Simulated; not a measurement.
# F6PtMn, PBEsol with spin-orbit coupling: a self-consistent calculation at fixed positions

Program: an electronic-structure code (development build), plane waves with its own PAW datasets. The cell is strained, with displaced atoms. It was generated, and needn't be a real material.

## Input

Lengths are in Å, energies in eV and positions fractional. Keys for the starting density, mixing and convergence are left out.

```yaml
crystal:
  lattice:
    - [5.092753, -0.006576, -0.000909]
    - [-2.552072, 4.440086, 0.047809]
    - [0.00295, -2.906905, 4.77439]
  atoms:
    - { symbol: F, position: [0.223737, 0.888466, 0.773466] }
    - { symbol: F, position: [0.871827, 0.107133, 0.751] }
    - { symbol: F, position: [0.654089, 0.517307, 0.760485] }
    - { symbol: F, position: [0.761367, 0.113035, 0.24587] }
    - { symbol: F, position: [0.11068, 0.867357, 0.218743] }
    - { symbol: F, position: [0.3641, 0.476948, 0.241652] }
    - { symbol: Pt, position: [0.010551, 0.003066, 0.993262] }
    - { symbol: Mn, position: [0.49906, 0.993487, 0.501823], spin: 4.5, spin_axis: [0.00053, -0.52005, 0.85414] }
kpoints:
  mp_grid: { grid: [4, 5, 4], shift: [0.0, 0.0, 0.5] }
magnetization:
  noncollinear: true
  spin_orbit: true
scf:
  occupations: { method: fermi_dirac }
hamiltonian:
  pseudopotentials: { kind: paw_fr }
  xc: pbesol
total_charge: 1
basis:
  ecutwfc: 420
```

## Result

- Free energy: -21090.6800 eV per cell, -2636.3350 eV per atom (its zero depends on the PAW datasets)
- Energy extrapolated to zero smearing: -21090.6109 eV per cell
- Valence electrons: 74
- k-points at the start of the run: 80
- Spin: spinor wavefunctions
- Total spin moment of the cell: about (0.1, -1.0, 4.1) μB

Electrons near each atom are the smooth valence density's integral over a sphere (radii in Å: F 0.96, Pt 1.40, Mn 1.40). The spheres may overlap, only waves up to 11 Å⁻¹ are summed, and the values aren't ionic charges. The spin moments are the program's own, under a smooth weight round each atom that overlaps its neighbours', so an atom can show some of a neighbour's spin and they needn't add up to the total.

| Atom | Electrons | Spin moment (x, y, z), μB |
|---|---|---|
| F 1 | 6.82 | 0.02, -0.02, 0.07 |
| F 2 | 6.71 | 0.00, -0.03, 0.15 |
| F 3 | 6.67 | 0.00, -0.04, 0.12 |
| F 4 | 6.67 | 0.01, -0.04, 0.13 |
| F 5 | 6.71 | 0.00, -0.01, 0.07 |
| F 6 | 6.67 | 0.00, -0.04, 0.11 |
| Pt 7 | 17.96 | 0.02, 0.01, -0.07 |
| Mn 8 | 13.94 | 0.02, -0.94, 3.76 |

Long-wave Fourier components of the smooth valence density, as its integral over the cell times exp(-iG·r), in electrons:

| h k l | d, Å | Re | Im |
|---|---|---|---|
| 0 0 1 | 4.805 | 4.85 | 0.74 |
| 1 -1 0 | 4.240 | 4.12 | -1.19 |
| 1 0 0 | 4.231 | 4.27 | 0.13 |
| 0 1 -1 | 4.215 | 3.49 | -0.75 |
| 0 1 0 | 3.814 | 29.7 | 0.63 |
| 1 -1 1 | 3.751 | 30.0 | -2.20 |
| 1 0 -1 | 3.746 | 29.8 | -3.22 |
| 1 -1 -1 | 2.808 | 13.9 | -2.93 |
| 1 0 1 | 2.805 | 15.2 | -0.83 |
| 0 1 -2 | 2.768 | 14.3 | 0.13 |
| 1 -2 1 | 2.560 | 5.48 | 0.04 |
| 1 1 -1 | 2.555 | 4.97 | -0.94 |
| 2 -1 0 | 2.546 | 4.45 | -2.50 |
| 0 1 1 | 2.441 | -0.62 | 1.53 |

This state isn't known to be the ground state.
